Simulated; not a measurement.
# SnMnF6, r2SCAN: a self-consistent calculation at fixed positions

Program: an electronic-structure code (development build), plane waves with its own PAW datasets. The cell is strained, with displaced atoms. It was generated, and needn't be a real material.

## Input

Lengths are in Å, energies in eV and positions fractional. Keys for the starting density, mixing and convergence are left out.

```yaml
crystal:
  lattice:
    - [2.695234, 4.656839, -0.003204]
    - [-2.672656, 4.643804, 0.004027]
    - [-0.013825, -3.0998, 4.65479]
  atoms:
    - { symbol: Sn, position: [0.987321, 0.989928, 0.022168] }
    - { symbol: Mn, position: [0.502, 0.485084, 0.506823] }
    - { symbol: F, position: [0.433455, 0.803387, 0.245486] }
    - { symbol: F, position: [0.049735, 0.439242, 0.268554] }
    - { symbol: F, position: [0.775217, 0.0328, 0.228842] }
    - { symbol: F, position: [0.544928, 0.20228, 0.720541] }
    - { symbol: F, position: [0.01804, 0.574355, 0.759811] }
    - { symbol: F, position: [0.177394, 0.9921, 0.727509] }
kpoints:
  mp_grid: { grid: [4, 4, 4], shift: [0.5, 0.0, 0.0] }
magnetization:
  spin_polarized: false
scf:
  occupations: { method: fermi_dirac }
  lower_state_search: "off"
hamiltonian:
  pseudopotentials: { kind: paw }
  xc: r2scan
basis:
  ecutwfc: 500
```

## Result

- Free energy: -14798.0195 eV per cell, -1849.7524 eV per atom (its zero depends on the PAW datasets)
- Energy extrapolated to zero smearing: -14797.8905 eV per cell
- Valence electrons: 71
- k-points at the start of the run: 32
- Spin: not polarised

Electrons near each atom are the smooth valence density's integral over a sphere (radii in Å: Sn 1.40, Mn 1.40, F 0.96). The spheres may overlap, only waves up to 11 Å⁻¹ are summed, and the values aren't ionic charges.

| Atom | Electrons |
|---|---|
| Sn 1 | 12.38 |
| Mn 2 | 13.52 |
| F 3 | 6.68 |
| F 4 | 6.65 |
| F 5 | 6.77 |
| F 6 | 6.65 |
| F 7 | 6.70 |
| F 8 | 6.63 |

Long-wave Fourier components of the smooth valence density, as its integral over the cell times exp(-iG·r), in electrons:

| h k l | d, Å | Re | Im |
|---|---|---|---|
| 0 0 1 | 4.655 | -3.40 | -0.91 |
| 1 0 0 | 4.417 | 2.23 | -2.06 |
| 1 1 -1 | 4.412 | 3.14 | 0.54 |
| 0 1 0 | 4.406 | 3.01 | -1.04 |
| 1 0 -1 | 3.880 | 15.0 | 1.91 |
| 1 1 0 | 3.871 | 15.1 | 5.59 |
| 0 1 -1 | 3.860 | 15.6 | 4.78 |
| 0 1 1 | 2.793 | 21.6 | 1.25 |
| 1 1 -2 | 2.792 | 20.1 | 5.23 |
| 1 0 1 | 2.791 | 22.9 | 1.72 |
| 2 1 -1 | 2.690 | 2.67 | 2.07 |
| 1 -1 0 | 2.684 | 3.55 | 0.44 |
| 1 2 -1 | 2.679 | 2.68 | 7.21 |
| 1 0 -2 | 2.398 | -6.83 | 1.11 |

This state isn't known to be the ground state.
